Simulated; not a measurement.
# P2Tl2O8, r2SCAN with spin-orbit coupling: a self-consistent calculation at fixed positions

Program: an electronic-structure code (development build), plane waves with its own PAW datasets. The cell matches entry 2310637 of the Crystallography Open Database, at 0.984 times its volume per atom.

## Input

Lengths are in Å, energies in eV and positions fractional. Keys for the starting density, mixing and convergence are left out.

```yaml
crystal:
  lattice:
    - [2.682999, 3.983471, 0.0]
    - [2.682999, -3.983471, 0.0]
    - [0.0, 0.0, -7.032989]
  atoms:
    - { symbol: P, position: [0.358, 0.642, 0.75] }
    - { symbol: P, position: [0.642, 0.358, 0.25] }
    - { symbol: Tl, position: [0.0, 0.0, 0.0] }
    - { symbol: Tl, position: [0.0, 0.0, 0.5] }
    - { symbol: O, position: [0.706, 0.766, 0.75] }
    - { symbol: O, position: [0.294, 0.234, 0.25] }
    - { symbol: O, position: [0.766, 0.706, 0.25] }
    - { symbol: O, position: [0.234, 0.294, 0.75] }
    - { symbol: O, position: [0.246, 0.754, 0.93] }
    - { symbol: O, position: [0.754, 0.246, 0.43] }
    - { symbol: O, position: [0.754, 0.246, 0.07] }
    - { symbol: O, position: [0.246, 0.754, 0.57] }
kpoints:
  mp_grid: { grid: [4, 4, 3], shift: [0.5, 0.5, 0.0] }
magnetization:
  noncollinear: true
  spin_orbit: true
scf:
  occupations: { method: fermi_dirac }
hamiltonian:
  pseudopotentials: { kind: paw_fr }
  xc: r2scan
basis:
  ecutwfc: 500
```

## Result

- Free energy: -28917.1232 eV per cell, -2409.7603 eV per atom (its zero depends on the PAW datasets)
- Energy extrapolated to zero smearing: -28917.1232 eV per cell
- Valence electrons: 84
- k-points at the start of the run: 12
- Spin: spinor wavefunctions, with every site's spin moment under 0.01 μB

Electrons near each atom are the smooth valence density's integral over a sphere (radii in Å: P 1.39, Tl 1.40, O 0.95). The spheres may overlap, only waves up to 11 Å⁻¹ are summed, and the values aren't ionic charges.

| Atom | Electrons |
|---|---|
| P 1 | 9.52 |
| P 2 | 9.52 |
| Tl 3 | 11.43 |
| Tl 4 | 11.43 |
| O 5 | 5.93 |
| O 6 | 5.93 |
| O 7 | 5.93 |
| O 8 | 5.93 |
| O 9 | 5.95 |
| O 10 | 5.95 |
| O 11 | 5.95 |
| O 12 | 5.95 |

Long-wave Fourier components of the smooth valence density, as its integral over the cell times exp(-iG·r), in electrons:

| h k l | d, Å | Re | Im |
|---|---|---|---|
| 1 0 0 | 4.451 | 13.7 | 0.00 |
| 0 1 0 | 4.451 | 13.7 | 0.00 |
| 1 -1 0 | 3.983 | 14.6 | 0.00 |
| 1 0 1 | 3.761 | 12.4 | 0.00 |
| 1 0 -1 | 3.761 | -12.4 | 0.00 |
| 0 1 1 | 3.761 | -12.4 | 0.00 |
| 0 1 -1 | 3.761 | 12.4 | 0.00 |
| 0 0 2 | 3.517 | 4.63 | 0.00 |
| 1 -1 1 | 3.466 | -10.5 | 0.00 |
| 1 -1 -1 | 3.466 | 10.5 | 0.00 |
| 0 1 2 | 2.759 | 15.9 | 0.00 |
| 0 1 -2 | 2.759 | 15.9 | 0.00 |
| 1 0 2 | 2.759 | 15.9 | 0.00 |
| 1 0 -2 | 2.759 | 15.9 | 0.00 |

This state isn't known to be the ground state.
